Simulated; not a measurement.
# PrRh3B2Se2Ge2Hf2, PBE: a self-consistent calculation at fixed positions

Program: an electronic-structure code (development build), plane waves with its own PAW datasets. The cell is a stack of two films. It was generated, and needn't be a real material.

## Input

Lengths are in Å, energies in eV and positions fractional. Keys for the starting density, mixing and convergence are left out.

```yaml
crystal:
  lattice:
    - [3.407585, -0.014746, 0.002777]
    - [-0.019863, 4.758252, 0.019875]
    - [0.01039, 0.055209, 13.217502]
  atoms:
    - { symbol: Pr, position: [0.345267, 0.575556, 0.33492] }
    - { symbol: Rh, position: [0.792344, 0.825648, 0.138423] }
    - { symbol: Rh, position: [0.79746, 0.075761, 0.336581] }
    - { symbol: Rh, position: [0.788686, 0.349415, 0.134879] }
    - { symbol: B, position: [0.312063, 0.592296, 0.062098] }
    - { symbol: B, position: [0.301697, 0.086001, 0.197953] }
    - { symbol: Se, position: [0.253477, 0.292902, 0.504502] }
    - { symbol: Se, position: [0.733789, 0.7618, 0.936947] }
    - { symbol: Ge, position: [0.219321, 0.760482, 0.72209] }
    - { symbol: Ge, position: [0.787028, 0.274849, 0.721645] }
    - { symbol: Hf, position: [0.241185, 0.273688, 0.860427] }
    - { symbol: Hf, position: [0.76351, 0.759445, 0.559004] }
kpoints:
  mp_grid: { grid: [5, 4, 2], shift: [0.0, 0.5, 0.5] }
magnetization:
  spin_polarized: false
scf:
  occupations: { method: fermi_dirac }
  lower_state_search: "off"
hamiltonian:
  pseudopotentials: { kind: paw }
  xc: pbe
basis:
  ecutwfc: 420
```

## Result

- Free energy: -77425.5953 eV per cell, -6452.1329 eV per atom (its zero depends on the PAW datasets)
- Energy extrapolated to zero smearing: -77425.3056 eV per cell
- Valence electrons: 182
- k-points at the start of the run: 20
- Spin: not polarised

Electrons near each atom are the smooth valence density's integral over a sphere (radii in Å: Pr 1.40, Rh 1.40, B 1.15, Se 1.40, Ge 1.40, Hf 1.40). The spheres may overlap, only waves up to 11 Å⁻¹ are summed, and the values aren't ionic charges.

| Atom | Electrons |
|---|---|
| Pr 1 | 10.63 |
| Rh 2 | 16.71 |
| Rh 3 | 16.20 |
| Rh 4 | 16.64 |
| B 5 | 2.65 |
| B 6 | 2.68 |
| Se 7 | 15.12 |
| Se 8 | 14.98 |
| Ge 9 | 12.97 |
| Ge 10 | 13.17 |
| Hf 11 | 24.01 |
| Hf 12 | 23.87 |

Long-wave Fourier components of the smooth valence density, as its integral over the cell times exp(-iG·r), in electrons:

| h k l | d, Å | Re | Im |
|---|---|---|---|
| 0 0 1 | 13.217 | -3.06 | 8.34 |
| 0 0 2 | 6.609 | -3.14 | -2.82 |
| 0 1 0 | 4.758 | -2.90 | -0.46 |
| 0 1 1 | 4.489 | -1.16 | -12.2 |
| 0 1 -1 | 4.465 | -5.25 | 0.55 |
| 0 0 3 | 4.406 | -26.0 | 6.01 |
| 0 1 2 | 3.877 | 21.8 | 20.2 |
| 0 1 -2 | 3.846 | -31.2 | 13.4 |
| 1 0 0 | 3.408 | 10.1 | 25.4 |
| 0 0 4 | 3.304 | -20.5 | -9.81 |
| 1 0 1 | 3.301 | 24.1 | 4.74 |
| 1 0 -1 | 3.298 | -22.6 | 1.43 |
| 0 1 3 | 3.246 | -7.34 | 23.8 |
| 0 1 -3 | 3.219 | 25.2 | 16.9 |

This state isn't known to be the ground state.
